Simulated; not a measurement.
# As6Ca3Zn6, r2SCAN: a self-consistent calculation at fixed positions

Program: an electronic-structure code (development build), plane waves with its own PAW datasets. The cell is a slab in vacuum. It was generated, and needn't be a real material.

## Input

Lengths are in Å, energies in eV and positions fractional. Keys for the starting density, mixing and convergence are left out.

```yaml
crystal:
  lattice:
    - [6.932371, 0.0, 0.0]
    - [0.03001, 4.063828, 0.0]
    - [0.0, 0.0, 26.59847109]
  atoms:
    - { symbol: As, position: [0.263155, 0.233693, 0.31956724] }
    - { symbol: As, position: [0.270481, 0.812518, 0.46061807] }
    - { symbol: As, position: [0.256576, 0.357593, 0.58277178] }
    - { symbol: As, position: [0.70921, 0.251893, 0.40788409] }
    - { symbol: As, position: [0.727406, 0.859435, 0.55049798] }
    - { symbol: As, position: [0.741129, 0.376799, 0.68043276] }
    - { symbol: Ca, position: [0.995659, 0.769632, 0.36182844] }
    - { symbol: Ca, position: [0.986369, 0.324353, 0.49846576] }
    - { symbol: Ca, position: [9.8e-05, 0.893907, 0.63601703] }
    - { symbol: Zn, position: [0.634479, 0.185981, 0.32248702] }
    - { symbol: Zn, position: [0.584713, 0.8408, 0.45204837] }
    - { symbol: Zn, position: [0.612668, 0.370604, 0.59146345] }
    - { symbol: Zn, position: [0.355011, 0.277152, 0.41046971] }
    - { symbol: Zn, position: [0.363513, 0.8195, 0.55033591] }
    - { symbol: Zn, position: [0.355715, 0.339789, 0.67021228] }
kpoints:
  mp_grid: { grid: [3, 5, 1], shift: [0.5, 0.5, 0.0] }
magnetization:
  spin_polarized: false
scf:
  occupations: { method: fermi_dirac, width: 0.0546 }
  lower_state_search: "off"
hamiltonian:
  pseudopotentials: { kind: paw }
  xc: r2scan
efield:
  axis: 3
  dipole_correction: true
basis:
  ecutwfc: 500
```

## Result

- Free energy: -54610.9047 eV per cell, -3640.7270 eV per atom (its zero depends on the PAW datasets)
- Energy extrapolated to zero smearing: -54610.8593 eV per cell
- Valence electrons: 192
- k-points at the start of the run: 8
- Spin: not polarised

Electrons near each atom are the smooth valence density's integral over a sphere (radii in Å: As 1.40, Ca 1.40, Zn 1.40). The spheres may overlap, only waves up to 11 Å⁻¹ are summed, and the values aren't ionic charges.

| Atom | Electrons |
|---|---|
| As 1 | 13.98 |
| As 2 | 14.47 |
| As 3 | 14.49 |
| As 4 | 14.41 |
| As 5 | 14.28 |
| As 6 | 13.92 |
| Ca 7 | 8.39 |
| Ca 8 | 8.43 |
| Ca 9 | 8.42 |
| Zn 10 | 11.10 |
| Zn 11 | 11.63 |
| Zn 12 | 11.49 |
| Zn 13 | 11.47 |
| Zn 14 | 11.62 |
| Zn 15 | 11.05 |

Long-wave Fourier components of the smooth valence density, as its integral over the cell times exp(-iG·r), in electrons:

| h k l | d, Å | Re | Im |
|---|---|---|---|
| 0 0 1 | 26.599 | -143 | 0.11 |
| 0 0 2 | 13.299 | 41.3 | -1.81 |
| 0 0 3 | 8.866 | 29.1 | 4.01 |
| 1 0 0 | 6.932 | -30.0 | -4.18 |
| 1 0 1 | 6.708 | 15.4 | 6.47 |
| 1 0 -1 | 6.708 | 31.0 | 2.75 |
| 0 0 4 | 6.650 | -31.2 | -4.21 |
| 1 0 2 | 6.147 | -5.32 | -7.30 |
| 1 0 -2 | 6.147 | -13.3 | -2.99 |
| 1 0 3 | 5.461 | 6.53 | 6.06 |
| 1 0 -3 | 5.461 | -6.83 | 3.22 |
| 0 0 5 | 5.320 | 2.25 | 1.92 |
| 1 0 4 | 4.799 | -6.18 | -4.62 |
| 1 0 -4 | 4.799 | 11.6 | -1.82 |

This state isn't known to be the ground state.
